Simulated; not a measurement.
# Zr4C4, a composed functional: a self-consistent calculation at fixed positions

Program: an electronic-structure code (development build), plane waves with its own PAW datasets. The cell is strained, with displaced atoms. It was generated, and needn't be a real material.

## Input

Lengths are in Å, energies in eV and positions fractional. Keys for the starting density, mixing and convergence are left out.

```yaml
crystal:
  lattice:
    - [-2.477081, 2.2684, 4.706732]
    - [2.472658, -2.388922, 4.764781]
    - [2.298111, 2.151902, -0.031236]
  atoms:
    - { symbol: Zr, position: [0.993468, 0.012281, 0.986263] }
    - { symbol: Zr, position: [0.965173, 0.525561, 0.479028] }
    - { symbol: Zr, position: [0.496131, 0.000349, 0.544117] }
    - { symbol: Zr, position: [0.502857, 0.527671, 0.025411] }
    - { symbol: C, position: [0.251584, 0.232104, 0.04024] }
    - { symbol: C, position: [0.280236, 0.764124, 0.510756] }
    - { symbol: C, position: [0.773717, 0.246941, 0.477534] }
    - { symbol: C, position: [0.736424, 0.787483, 0.953657] }
kpoints:
  mp_grid: { grid: [2, 2, 4], shift: [0, 0, 0] }
magnetization:
  spin_polarized: false
scf:
  occupations: { method: fermi_dirac }
hamiltonian:
  pseudopotentials: { kind: paw }
  xc:
    exchange: hjs_pbesol
    correlation: pbesol
    exx: { coeff: 0.28, omega: 0.276 }
basis:
  ecutwfc: 420
```

## Result

The hybrid ran on the mesh above. Its free energy and density were then corrected to a 4×3×6 mesh, by adding the change that a PBEsol run showed between the two meshes.

- Free energy: -17590.5653 eV per cell, -2198.8207 eV per atom (its zero depends on the PAW datasets)
- Valence electrons: 64
- k-points at the start of the run: 12
- Spin: not polarised

Electrons near each atom are the smooth valence density's integral over a sphere (radii in Å: Zr 1.40, C 1.06). The spheres may overlap, only waves up to 11 Å⁻¹ are summed, and the values aren't ionic charges.

| Atom | Electrons |
|---|---|
| Zr 1 | 10.41 |
| Zr 2 | 10.22 |
| Zr 3 | 10.70 |
| Zr 4 | 10.32 |
| C 5 | 3.76 |
| C 6 | 3.93 |
| C 7 | 3.91 |
| C 8 | 4.09 |

Long-wave Fourier components of the smooth valence density, as its integral over the cell times exp(-iG·r), in electrons:

| h k l | d, Å | Re | Im |
|---|---|---|---|
| 0 1 0 | 5.562 | 1.88 | 2.30 |
| 1 0 0 | 5.467 | -0.73 | 2.36 |
| 1 1 0 | 4.734 | -0.27 | -3.93 |
| 1 -1 0 | 3.391 | 0.20 | 0.50 |
| 0 0 1 | 3.142 | 0.03 | 0.38 |
| 1 2 0 | 2.882 | -0.56 | 0.61 |
| 2 1 0 | 2.842 | -0.40 | 0.01 |
| 1 0 -1 | 2.801 | 0.55 | 0.30 |
| 0 1 1 | 2.784 | -0.71 | 3.26 |
| 0 2 0 | 2.781 | 12.2 | -3.56 |
| 2 0 0 | 2.733 | 12.0 | 3.91 |
| 0 1 -1 | 2.689 | 2.01 | -3.78 |
| 1 0 1 | 2.653 | -0.57 | -1.57 |
| 1 1 -1 | 2.642 | 11.9 | 1.57 |

This state isn't known to be the ground state.
